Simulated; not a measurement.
# F6CdPt, r2SCAN: a self-consistent calculation at fixed positions

Program: an electronic-structure code (development build), plane waves with its own PAW datasets. The cell is strained, with displaced atoms. It was generated, and needn't be a real material.

## Input

Lengths are in Å, energies in eV and positions fractional. Keys for the starting density, mixing and convergence are left out.

```yaml
crystal:
  lattice:
    - [5.113103, -0.047114, 0.0575]
    - [-2.597353, 4.548372, 0.025268]
    - [-2.515389, 1.591233, 5.024173]
  atoms:
    - { symbol: F, position: [0.259474, 0.088111, 0.788434] }
    - { symbol: F, position: [0.91801, 0.376741, 0.78079] }
    - { symbol: F, position: [0.599257, 0.737055, 0.780835] }
    - { symbol: F, position: [0.750609, 0.940748, 0.203519] }
    - { symbol: F, position: [0.097187, 0.632611, 0.205067] }
    - { symbol: F, position: [0.361184, 0.234058, 0.219994] }
    - { symbol: Cd, position: [0.490467, 0.504412, 0.495112] }
    - { symbol: Pt, position: [0.001709, 0.000531, 0.000345] }
kpoints:
  mp_grid: { grid: [4, 4, 4], shift: [0.0, 0.0, 0.0] }
magnetization:
  spin_polarized: false
scf:
  occupations: { method: tetrahedron }
  lower_state_search: "off"
hamiltonian:
  pseudopotentials: { kind: paw }
  xc: r2scan
basis:
  ecutwfc: 500
```

## Result

- Free energy: -25661.1187 eV per cell, -3207.6398 eV per atom (its zero depends on the PAW datasets)
- Valence electrons: 80
- k-points at the start of the run: 36
- Spin: not polarised

Electrons near each atom are the smooth valence density's integral over a sphere (radii in Å: F 0.96, Cd 1.40, Pt 1.40). The spheres may overlap, only waves up to 11 Å⁻¹ are summed, and the values aren't ionic charges.

| Atom | Electrons |
|---|---|
| F 1 | 6.75 |
| F 2 | 6.72 |
| F 3 | 6.68 |
| F 4 | 6.74 |
| F 5 | 6.75 |
| F 6 | 6.73 |
| Cd 7 | 18.50 |
| Pt 8 | 17.45 |

Long-wave Fourier components of the smooth valence density, as the integral over the cell of the density times exp(-iG·r), in electrons:

| h k l | d, Å | Re | Im |
|---|---|---|---|
| 0 0 1 | 5.033 | 6.56 | -0.29 |
| 0 1 0 | 4.305 | 0.03 | -0.33 |
| 1 -1 -1 | 4.291 | -1.36 | -0.93 |
| 1 0 0 | 4.274 | -1.43 | -2.72 |
| 0 1 1 | 3.922 | 30.8 | -1.51 |
| 1 -1 0 | 3.870 | 29.3 | 2.06 |
| 1 0 -1 | 3.761 | 30.7 | 1.04 |
| 1 0 1 | 2.914 | 21.6 | -0.06 |
| 1 -1 -2 | 2.877 | 21.0 | -1.02 |
| 0 1 -1 | 2.864 | 22.3 | 1.12 |
| 1 -2 -1 | 2.619 | 5.16 | 1.07 |
| 1 1 0 | 2.576 | 7.87 | -0.49 |
| 2 -1 -1 | 2.556 | 6.95 | 1.40 |
| 0 1 2 | 2.540 | -2.80 | -0.03 |

This state isn't known to be the ground state.
